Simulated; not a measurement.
# Se2LaCs, r2SCAN: a self-consistent calculation at fixed positions

Program: an electronic-structure code (development build), plane waves with its own PAW datasets. The cell is a known structure type with other elements put in, then strained and with its atoms displaced. It was generated, and needn't be a real material.

## Input

Lengths are in Å, energies in eV and positions fractional. Keys for the starting density, mixing and convergence are left out.

```yaml
crystal:
  lattice:
    - [4.43842, -0.018135, -0.045203]
    - [-2.234915, 3.900304, -0.024048]
    - [-0.070151, -2.690227, 7.848741]
  atoms:
    - { symbol: Se, position: [0.230968, 0.480152, 0.702785] }
    - { symbol: Se, position: [0.781346, 0.541661, 0.295794] }
    - { symbol: La, position: [0.508494, 0.002883, 0.49989] }
    - { symbol: Cs, position: [0.97758, 0.983487, 0.999498] }
kpoints:
  mp_grid: { grid: [5, 5, 3], shift: [0.0, 0.0, 0.5] }
magnetization:
  spin_polarized: false
scf:
  occupations: { method: fermi_dirac, width: 0.1087 }
  lower_state_search: "off"
hamiltonian:
  pseudopotentials: { kind: paw }
  xc: r2scan
basis:
  ecutwfc: 500
```

## Result

- Free energy: -22915.0005 eV per cell, -5728.7501 eV per atom (its zero depends on the PAW datasets)
- Energy extrapolated to zero smearing: -22915.0005 eV per cell
- Valence electrons: 52
- k-points at the start of the run: 38
- Spin: not polarised

Electrons near each atom are the smooth valence density's integral over a sphere (radii in Å: Se 1.40, La 1.40, Cs 1.40). The spheres may overlap, only waves up to 11 Å⁻¹ are summed, and the values aren't ionic charges.

| Atom | Electrons |
|---|---|
| Se 1 | 15.15 |
| Se 2 | 15.15 |
| La 3 | 8.13 |
| Cs 4 | 6.72 |

Long-wave Fourier components of the smooth valence density, as its integral over the cell times exp(-iG·r), in electrons:

| h k l | d, Å | Re | Im |
|---|---|---|---|
| 0 0 1 | 7.815 | -10.4 | -0.02 |
| 0 0 2 | 3.907 | -10.9 | -0.15 |
| 0 1 -1 | 3.853 | 1.39 | 0.37 |
| 1 -1 0 | 3.821 | -0.20 | 0.39 |
| 1 0 0 | 3.772 | 2.87 | 0.75 |
| 1 0 -1 | 3.683 | -15.0 | 1.35 |
| 1 -1 1 | 3.668 | -14.4 | -0.84 |
| 0 1 0 | 3.666 | -14.7 | 2.00 |
| 0 1 -2 | 3.278 | 29.5 | -1.41 |
| 1 -1 -1 | 3.238 | 29.8 | 0.51 |
| 1 0 1 | 3.169 | 28.1 | -0.45 |
| 1 0 -2 | 3.016 | 8.07 | 0.20 |
| 1 -1 2 | 2.976 | 10.4 | 0.71 |
| 0 1 1 | 2.959 | 9.12 | -0.28 |

This state isn't known to be the ground state.
